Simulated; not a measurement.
# KAlS2O8In2I2, PBE: a self-consistent calculation at fixed positions

Program: an electronic-structure code (development build), plane waves with its own PAW datasets. The cell is a stack of two films. It was generated, and needn't be a real material.

## Input

Lengths are in Å, energies in eV and positions fractional. Keys for the starting density, mixing and convergence are left out.

```yaml
crystal:
  lattice:
    - [4.45171, -0.005939, -0.00027]
    - [-0.009815, 7.356111, -0.025504]
    - [-0.000515, -0.029437, 8.444945]
  atoms:
    - { symbol: K, position: [0.158325, 0.546156, 0.414791] }
    - { symbol: Al, position: [0.156061, 0.04754, 0.419998] }
    - { symbol: S, position: [0.171488, 0.772533, 0.085379] }
    - { symbol: S, position: [0.655748, 0.326654, 0.244425] }
    - { symbol: O, position: [0.171043, 0.562449, 0.079672] }
    - { symbol: O, position: [0.658685, 0.5352, 0.251458] }
    - { symbol: O, position: [0.839763, 0.869221, 0.073407] }
    - { symbol: O, position: [0.323773, 0.869047, 0.238198] }
    - { symbol: O, position: [0.821346, 0.865489, 0.424716] }
    - { symbol: O, position: [0.813856, 0.231667, 0.082047] }
    - { symbol: O, position: [0.831633, 0.226409, 0.409192] }
    - { symbol: O, position: [0.340259, 0.233769, 0.253112] }
    - { symbol: In, position: [0.615008, 0.042538, 0.66835] }
    - { symbol: In, position: [0.123303, 0.53997, 0.800984] }
    - { symbol: I, position: [0.614202, 0.423795, 0.663784] }
    - { symbol: I, position: [0.137431, 0.926957, 0.798891] }
kpoints:
  mp_grid: { grid: [4, 3, 2], shift: [0.0, 0.0, 0.5] }
magnetization:
  spin_polarized: false
scf:
  occupations: { method: fermi_dirac }
  lower_state_search: "off"
hamiltonian:
  pseudopotentials: { kind: paw }
  xc: pbe
basis:
  ecutwfc: 420
```

## Result

- Free energy: -34628.7685 eV per cell, -2164.2980 eV per atom (its zero depends on the PAW datasets)
- Energy extrapolated to zero smearing: -34628.6981 eV per cell
- Valence electrons: 132
- k-points at the start of the run: 12
- Spin: not polarised

Electrons near each atom are the smooth valence density's integral over a sphere (radii in Å: K 1.40, Al 1.40, S 1.32, O 0.95, In 1.40, I 1.40). The spheres may overlap, only waves up to 11 Å⁻¹ are summed, and the values aren't ionic charges.

| Atom | Electrons |
|---|---|
| K 1 | 7.95 |
| Al 2 | 2.22 |
| S 3 | 7.39 |
| S 4 | 7.73 |
| O 5 | 5.78 |
| O 6 | 5.77 |
| O 7 | 5.63 |
| O 8 | 5.71 |
| O 9 | 5.45 |
| O 10 | 5.57 |
| O 11 | 5.70 |
| O 12 | 5.80 |
| In 13 | 11.58 |
| In 14 | 11.56 |
| I 15 | 15.26 |
| I 16 | 15.21 |

Long-wave Fourier components of the smooth valence density, as its integral over the cell times exp(-iG·r), in electrons:

| h k l | d, Å | Re | Im |
|---|---|---|---|
| 0 0 1 | 8.445 | -4.18 | 5.08 |
| 0 1 0 | 7.356 | -4.03 | 0.89 |
| 0 1 -1 | 5.566 | 5.30 | 7.32 |
| 0 1 1 | 5.528 | 0.45 | 16.0 |
| 1 0 0 | 4.452 | 6.54 | 1.05 |
| 0 0 2 | 4.222 | -28.3 | -7.88 |
| 1 0 -1 | 3.938 | 9.37 | -14.3 |
| 1 0 1 | 3.938 | 15.6 | -12.4 |
| 1 -1 0 | 3.813 | -16.2 | -12.7 |
| 1 1 0 | 3.804 | 22.5 | 18.2 |
| 0 2 0 | 3.678 | 22.3 | 15.7 |
| 0 1 -2 | 3.673 | 8.81 | 2.00 |
| 0 1 2 | 3.651 | -6.32 | 5.38 |
| 1 -1 1 | 3.480 | 5.40 | -4.77 |

This state isn't known to be the ground state.
